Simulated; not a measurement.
# Sr4Cl4Mg3O3, PBE: a self-consistent calculation at fixed positions

Program: an electronic-structure code (development build), plane waves with its own PAW datasets. The cell is a stack of two films. It was generated, and needn't be a real material.

## Input

Lengths are in Å, energies in eV and positions fractional. Keys for the starting density, mixing and convergence are left out.

```yaml
crystal:
  lattice:
    - [3.770162, -0.022996, -0.053947]
    - [1.904996, -3.209352, -0.037128]
    - [-0.3641, 0.079137, 25.765948]
  atoms:
    - { symbol: Sr, position: [0.412845, 0.039185, 0.147548] }
    - { symbol: Sr, position: [0.819325, 0.344166, 0.333043] }
    - { symbol: Sr, position: [0.222801, 0.61573, 0.53118] }
    - { symbol: Sr, position: [0.430239, 0.124794, 0.726136] }
    - { symbol: Cl, position: [0.921884, 0.340506, 0.059322] }
    - { symbol: Cl, position: [0.187892, 0.717908, 0.244082] }
    - { symbol: Cl, position: [0.502726, 0.023818, 0.428918] }
    - { symbol: Cl, position: [0.761019, 0.366115, 0.628906] }
    - { symbol: Mg, position: [0.516999, 0.55844, 0.837881] }
    - { symbol: Mg, position: [0.864547, 0.899136, 0.907592] }
    - { symbol: Mg, position: [0.227005, 0.233342, 0.973068] }
    - { symbol: O, position: [0.890843, 0.880841, 0.807566] }
    - { symbol: O, position: [0.165034, 0.22548, 0.871751] }
    - { symbol: O, position: [0.571805, 0.635481, 0.939863] }
kpoints:
  mp_grid: { grid: [6, 6, 1], shift: [0.0, 0.5, 0.0] }
magnetization:
  spin_polarized: false
scf:
  occupations: { method: fermi_dirac }
  lower_state_search: "off"
hamiltonian:
  pseudopotentials: { kind: paw }
  xc: pbe
basis:
  ecutwfc: 420
```

## Result

- Free energy: -25983.1542 eV per cell, -1855.9396 eV per atom (its zero depends on the PAW datasets)
- Energy extrapolated to zero smearing: -25983.0599 eV per cell
- Valence electrons: 116
- k-points at the start of the run: 18
- Spin: not polarised

Electrons near each atom are the smooth valence density's integral over a sphere (radii in Å: Sr 1.40, Cl 1.28, Mg 1.40, O 0.95). The spheres may overlap, only waves up to 11 Å⁻¹ are summed, and the values aren't ionic charges.

| Atom | Electrons |
|---|---|
| Sr 1 | 8.09 |
| Sr 2 | 8.05 |
| Sr 3 | 8.04 |
| Sr 4 | 8.05 |
| Cl 5 | 6.26 |
| Cl 6 | 6.22 |
| Cl 7 | 6.19 |
| Cl 8 | 6.20 |
| Mg 9 | 9.05 |
| Mg 10 | 9.23 |
| Mg 11 | 9.04 |
| O 12 | 5.56 |
| O 13 | 5.61 |
| O 14 | 5.63 |

Long-wave Fourier components of the smooth valence density, as its integral over the cell times exp(-iG·r), in electrons:

| h k l | d, Å | Re | Im |
|---|---|---|---|
| 0 0 1 | 25.758 | 20.6 | 15.5 |
| 0 0 2 | 12.879 | 2.71 | 20.9 |
| 0 0 3 | 8.586 | -7.40 | 13.5 |
| 0 0 4 | 6.439 | -8.56 | 1.99 |
| 0 0 5 | 5.152 | -6.16 | 5.18 |
| 0 0 6 | 4.293 | 2.78 | 1.58 |
| 0 0 7 | 3.680 | 2.43 | 6.23 |
| 1 1 0 | 3.264 | -4.23 | -4.59 |
| 1 1 -1 | 3.250 | -3.11 | -8.60 |
| 1 0 0 | 3.230 | -4.10 | -2.89 |
| 1 1 1 | 3.227 | -14.5 | -6.55 |
| 0 0 8 | 3.220 | -4.15 | 4.29 |
| 1 0 -1 | 3.213 | 7.07 | 1.48 |
| 0 1 0 | 3.198 | 1.20 | -6.65 |

This state isn't known to be the ground state.
